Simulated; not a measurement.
# La2Te6Yb2, r2SCAN: a self-consistent calculation at fixed positions

Program: an electronic-structure code (development build), plane waves with its own PAW datasets. The cell is a known structure type with other elements put in, at an estimated volume. It was generated, and needn't be a real material.

## Input

Lengths are in Å, energies in eV and positions fractional. Keys for the starting density, mixing and convergence are left out.

```yaml
crystal:
  lattice:
    - [4.335258, 0.0, 0.0]
    - [2.167629, -6.988116, 0.0]
    - [0.0, 0.0, -10.601186]
  atoms:
    - { symbol: La, position: [0.74759, 0.50482, 0.75] }
    - { symbol: La, position: [0.25241, 0.49518, 0.25] }
    - { symbol: Te, position: [0.0831, 0.8338, 0.75] }
    - { symbol: Te, position: [0.9169, 0.1662, 0.25] }
    - { symbol: Yb, position: [0.0, 0.0, 0.0] }
    - { symbol: Yb, position: [0.0, 0.0, 0.5] }
    - { symbol: Te, position: [0.35719, 0.28562, 0.9393] }
    - { symbol: Te, position: [0.64281, 0.71438, 0.4393] }
    - { symbol: Te, position: [0.64281, 0.71438, 0.0607] }
    - { symbol: Te, position: [0.35719, 0.28562, 0.5607] }
kpoints:
  mp_grid: { grid: [4, 3, 2], shift: [0.0, 0.0, 0.5] }
magnetization:
  spin_polarized: false
scf:
  occupations: { method: cold, width: 0.1764 }
  lower_state_search: standard
hamiltonian:
  pseudopotentials: { kind: paw }
  xc: r2scan
basis:
  ecutwfc: 500
```

## Result

- Free energy: -82126.0793 eV per cell, -8212.6079 eV per atom (its zero depends on the PAW datasets)
- Energy extrapolated to zero smearing: -82126.1702 eV per cell
- Valence electrons: 166
- k-points at the start of the run: 7
- Spin: not polarised

Electrons near each atom are the smooth valence density's integral over a sphere (radii in Å: La 1.40, Te 1.40, Yb 1.40). The spheres may overlap, only waves up to 11 Å⁻¹ are summed, and the values aren't ionic charges.

| Atom | Electrons |
|---|---|
| La 1 | 8.12 |
| La 2 | 8.12 |
| Te 3 | 14.30 |
| Te 4 | 14.30 |
| Yb 5 | 22.06 |
| Yb 6 | 22.06 |
| Te 7 | 14.22 |
| Te 8 | 14.22 |
| Te 9 | 14.22 |
| Te 10 | 14.22 |

Long-wave Fourier components of the smooth valence density, as its integral over the cell times exp(-iG·r), in electrons:

| h k l | d, Å | Re | Im |
|---|---|---|---|
| 0 1 0 | 6.988 | 28.1 | 0.00 |
| 0 1 1 | 5.835 | -4.35 | 0.00 |
| 0 1 -1 | 5.835 | 4.35 | 0.00 |
| 0 0 2 | 5.301 | 38.1 | 0.00 |
| 0 1 2 | 4.223 | 31.0 | 0.00 |
| 0 1 -2 | 4.223 | 31.0 | 0.00 |
| 1 0 0 | 4.141 | 28.9 | 0.00 |
| 1 1 0 | 4.141 | 28.9 | 0.00 |
| 1 0 1 | 3.857 | 13.5 | 0.00 |
| 1 0 -1 | 3.857 | -13.5 | 0.00 |
| 1 1 1 | 3.857 | -13.5 | 0.00 |
| 1 1 -1 | 3.857 | 13.5 | 0.00 |
| 0 2 0 | 3.494 | -3.45 | 0.00 |
| 0 2 1 | 3.318 | -23.8 | 0.00 |

This state isn't known to be the ground state.
